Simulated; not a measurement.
# SmRh3B2, PBE +U: a self-consistent calculation at fixed positions

Program: an electronic-structure code (development build), plane waves with its own PAW datasets. The cell is strained, with displaced atoms. It was generated, and needn't be a real material.

## Input

Lengths are in Å, energies in eV and positions fractional. Keys for the starting density, mixing and convergence are left out.

```yaml
crystal:
  lattice:
    - [5.527387, -0.025244, 0.004374]
    - [-2.785555, 4.624773, -0.057785]
    - [0.002506, -0.036783, 3.247408]
  atoms:
    - { symbol: Sm, position: [0.013651, 0.00634, 0.971522], spin: 5.0 }
    - { symbol: Rh, position: [0.492662, 0.989278, 0.507806], spin: -1.0 }
    - { symbol: Rh, position: [0.496102, 0.498716, 0.543181], spin: 1.0 }
    - { symbol: Rh, position: [0.999571, 0.500384, 0.499246], spin: -1.0 }
    - { symbol: B, position: [0.336352, 0.672758, 0.994432] }
    - { symbol: B, position: [0.681456, 0.35002, 0.054693] }
kpoints:
  mp_grid: { grid: [4, 4, 6], shift: [0.0, 0.5, 0.5] }
magnetization:
  spin_polarized: true
scf:
  occupations: { method: fermi_dirac }
hamiltonian:
  pseudopotentials: { kind: paw }
  xc: pbe
  hubbard:
    projectors: all-electron-ortho-atomic
    sites: [{ species: Sm, l: f, u_eff: 7.47 }]
basis:
  ecutwfc: 420
```

## Result

- Free energy: -27767.1806 eV per cell, -4627.8634 eV per atom (its zero depends on the PAW datasets)
- Energy extrapolated to zero smearing: -27767.1332 eV per cell
- Valence electrons: 73
- k-points at the start of the run: 48
- Spin: collinear
- Total spin moment of the cell: about 5.1 μB

Electrons near each atom are the smooth valence density's integral over a sphere (radii in Å: Sm 1.40, Rh 1.40, B 1.15). The spheres may overlap, only waves up to 11 Å⁻¹ are summed, and the values aren't ionic charges. The spin moments are the program's own, from other spheres that don't overlap.

| Atom | Electrons | Spin moment, μB |
|---|---|---|
| Sm 1 | 13.64 | 5.07 |
| Rh 2 | 16.58 | -0.02 |
| Rh 3 | 16.54 | -0.03 |
| Rh 4 | 16.59 | -0.03 |
| B 5 | 2.93 | 0.00 |
| B 6 | 2.87 | 0.00 |

Eigenvalues of the Hubbard occupation matrices (spin up; spin down):

- Sm 1 4f: 0.02 0.03 1.00 1.00 1.00 1.00 1.00; 0.00 0.00 0.00 0.00 0.01 0.01 0.01

Long-wave Fourier components of the smooth valence density, as its integral over the cell times exp(-iG·r), in electrons:

| h k l | d, Å | Re | Im |
|---|---|---|---|
| 1 -1 0 | 4.760 | -4.18 | -0.13 |
| 1 0 0 | 4.722 | -4.03 | -1.87 |
| 0 1 0 | 4.611 | -4.28 | 0.55 |
| 0 0 1 | 3.247 | -21.7 | 4.74 |
| 2 -1 0 | 2.764 | -0.02 | -1.39 |
| 1 -1 1 | 2.699 | 16.1 | 3.15 |
| 1 -2 0 | 2.697 | 0.00 | 1.02 |
| 1 0 -1 | 2.689 | 15.1 | 1.65 |
| 0 1 -1 | 2.684 | 16.0 | -0.24 |
| 1 1 0 | 2.676 | -0.08 | -2.05 |
| 1 -1 -1 | 2.666 | 16.6 | -4.30 |
| 1 0 1 | 2.662 | 16.2 | -1.63 |
| 0 1 1 | 2.626 | 15.0 | -1.25 |
| 2 -2 0 | 2.380 | 30.9 | -0.62 |

A later search on this cell and these settings reached a lower state, so the state above isn't the ground state. An open f shell has many self-consistent states, and a run often ends in a higher one.
